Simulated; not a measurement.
# Te4CdAl2, HSE06: a self-consistent calculation at fixed positions

Program: an electronic-structure code (development build), plane waves with its own PAW datasets. The cell is strained, with displaced atoms. It was generated, and needn't be a real material.

## Input

Lengths are in Å, energies in eV and positions fractional. Keys for the starting density, mixing and convergence are left out.

```yaml
crystal:
  lattice:
    - [0.00244, 6.089783, 0.010359]
    - [6.142245, 0.00244, -0.013816]
    - [3.086375, 3.035591, -6.244969]
  atoms:
    - { symbol: Te, position: [0.378674, 0.385689, 0.74161] }
    - { symbol: Te, position: [0.625124, 0.122518, 0.245302] }
    - { symbol: Te, position: [0.888533, 0.888285, 0.740075] }
    - { symbol: Te, position: [0.133788, 0.627605, 0.245228] }
    - { symbol: Cd, position: [0.002253, 0.001257, 0.998784] }
    - { symbol: Al, position: [0.748258, 0.246537, 0.500551] }
    - { symbol: Al, position: [0.502235, 0.501534, 0.98778] }
kpoints:
  mp_grid: { grid: [2, 2, 2], shift: [0, 0, 0] }
magnetization:
  spin_polarized: false
scf:
  occupations: { method: fermi_dirac, width: 0.0266 }
hamiltonian:
  pseudopotentials: { kind: paw }
  xc: hse06
basis:
  ecutwfc: 420
```

## Result

The hybrid ran on the mesh above. Its free energy and density were then corrected to a 4×3×3 mesh, by adding the change that a PBE run showed between the two meshes.

- Free energy: -37274.7996 eV per cell, -5324.9714 eV per atom (its zero depends on the PAW datasets)
- Valence electrons: 90
- k-points at the start of the run: 8
- Spin: not polarised

Electrons near each atom are the smooth valence density's integral over a sphere (radii in Å: Te 1.40, Cd 1.40, Al 1.40). The spheres may overlap, only waves up to 11 Å⁻¹ are summed, and the values aren't ionic charges.

| Atom | Electrons |
|---|---|
| Te 1 | 14.22 |
| Te 2 | 14.21 |
| Te 3 | 14.22 |
| Te 4 | 14.20 |
| Cd 5 | 18.92 |
| Al 6 | 1.95 |
| Al 7 | 1.94 |

Long-wave Fourier components of the smooth valence density, as the integral over the cell of the density times exp(-iG·r), in electrons:

| h k l | d, Å | Re | Im |
|---|---|---|---|
| 0 0 1 | 6.243 | 17.1 | 0.24 |
| 0 1 1 | 5.521 | 16.1 | 1.32 |
| 0 1 0 | 5.502 | 16.2 | -1.64 |
| 1 0 0 | 5.481 | 15.7 | 0.32 |
| 1 0 1 | 5.466 | 15.7 | -0.86 |
| 1 1 1 | 4.326 | 16.1 | 1.58 |
| 1 -1 0 | 4.323 | 16.0 | 1.10 |
| 1 -1 -1 | 3.563 | 14.5 | -43.3 |
| 1 1 2 | 3.557 | 16.8 | -43.0 |
| 1 1 0 | 3.555 | 19.9 | 42.5 |
| 1 -1 1 | 3.545 | 14.7 | 43.0 |
| 0 1 2 | 3.453 | 13.8 | -0.82 |
| 1 0 -1 | 3.442 | 13.7 | -1.73 |
| 0 1 -1 | 3.438 | 13.4 | 0.47 |

This state isn't known to be the ground state.
